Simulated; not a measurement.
# Al8C8Mg4, BLYP: a self-consistent calculation at fixed positions

Program: an electronic-structure code (development build), plane waves with its own PAW datasets. The cell is strained, with displaced atoms. It was generated, and needn't be a real material.

## Input

Lengths are in Å, energies in eV and positions fractional. Keys for the starting density, mixing and convergence are left out.

```yaml
crystal:
  lattice:
    - [5.015116, 2.934424, 0.028911]
    - [-3.312228, 5.814838, 0.021304]
    - [0.015726, 0.030266, 5.755597]
  atoms:
    - { symbol: Al, position: [0.194944, 0.250972, 0.392719] }
    - { symbol: Al, position: [0.165025, 0.734125, 0.355589] }
    - { symbol: Al, position: [0.675777, 0.995363, 0.377602] }
    - { symbol: Al, position: [0.64226, 0.475248, 0.369571] }
    - { symbol: Al, position: [0.300127, 0.01973, 0.640786] }
    - { symbol: Al, position: [0.303471, 0.482603, 0.652529] }
    - { symbol: Al, position: [0.861926, 0.21844, 0.626555] }
    - { symbol: Al, position: [0.865215, 0.757207, 0.598519] }
    - { symbol: C, position: [0.203376, 0.234875, 0.75328] }
    - { symbol: C, position: [0.160916, 0.749764, 0.727119] }
    - { symbol: C, position: [0.650248, 0.990682, 0.751579] }
    - { symbol: C, position: [0.651673, 0.480036, 0.730748] }
    - { symbol: C, position: [0.336663, 0.98734, 0.247911] }
    - { symbol: C, position: [0.337343, 0.496856, 0.225651] }
    - { symbol: C, position: [0.838722, 0.271708, 0.279818] }
    - { symbol: C, position: [0.82433, 0.762652, 0.282154] }
    - { symbol: Mg, position: [0.000261, 0.989441, 0.017863] }
    - { symbol: Mg, position: [0.007502, 0.508304, 0.015269] }
    - { symbol: Mg, position: [0.48629, 0.25809, 0.011731] }
    - { symbol: Mg, position: [0.512348, 0.701419, 0.986998] }
kpoints:
  mp_grid: { grid: [3, 3, 3], shift: [0.5, 0.5, 0.0] }
magnetization:
  spin_polarized: false
scf:
  occupations: { method: cold, width: 0.0289 }
  lower_state_search: "off"
hamiltonian:
  pseudopotentials: { kind: paw }
  xc: blyp
total_charge: -1
basis:
  ecutwfc: 420
```

## Result

- Free energy: -14030.5723 eV per cell, -701.5286 eV per atom (its zero depends on the PAW datasets)
- Energy extrapolated to zero smearing: -14030.5719 eV per cell
- Valence electrons: 97
- k-points at the start of the run: 14
- Spin: not polarised

Electrons near each atom are the smooth valence density's integral over a sphere (radii in Å: Al 1.40, C 1.06, Mg 1.40). The spheres may overlap, only waves up to 11 Å⁻¹ are summed, and the values aren't ionic charges.

| Atom | Electrons |
|---|---|
| Al 1 | 3.19 |
| Al 2 | 3.16 |
| Al 3 | 3.20 |
| Al 4 | 3.26 |
| Al 5 | 3.57 |
| Al 6 | 3.30 |
| Al 7 | 3.00 |
| Al 8 | 3.46 |
| C 9 | 4.27 |
| C 10 | 4.06 |
| C 11 | 3.85 |
| C 12 | 3.89 |
| C 13 | 3.88 |
| C 14 | 4.07 |
| C 15 | 4.02 |
| C 16 | 4.15 |
| Mg 17 | 9.15 |
| Mg 18 | 9.17 |
| Mg 19 | 9.35 |
| Mg 20 | 9.25 |

Long-wave Fourier components of the smooth valence density, as its integral over the cell times exp(-iG·r), in electrons:

| h k l | d, Å | Re | Im |
|---|---|---|---|
| 0 1 0 | 6.691 | -2.67 | -0.07 |
| 1 0 0 | 5.810 | -0.62 | -1.92 |
| 0 0 1 | 5.755 | 22.8 | -1.50 |
| 1 1 0 | 4.412 | 1.49 | 2.77 |
| 0 1 1 | 4.377 | -3.42 | 0.91 |
| 1 -1 0 | 4.362 | 5.08 | -2.13 |
| 0 1 -1 | 4.350 | -3.05 | -0.09 |
| 1 0 1 | 4.109 | -0.56 | -3.99 |
| 1 0 -1 | 4.069 | -2.57 | 0.26 |
| 1 1 1 | 3.522 | 1.67 | 1.25 |
| 1 1 -1 | 3.482 | 0.81 | 1.63 |
| 1 -1 1 | 3.482 | 3.49 | 0.52 |
| 1 -1 -1 | 3.471 | 3.93 | -0.74 |
| 0 2 0 | 3.346 | 1.30 | -1.16 |

This state isn't known to be the ground state.
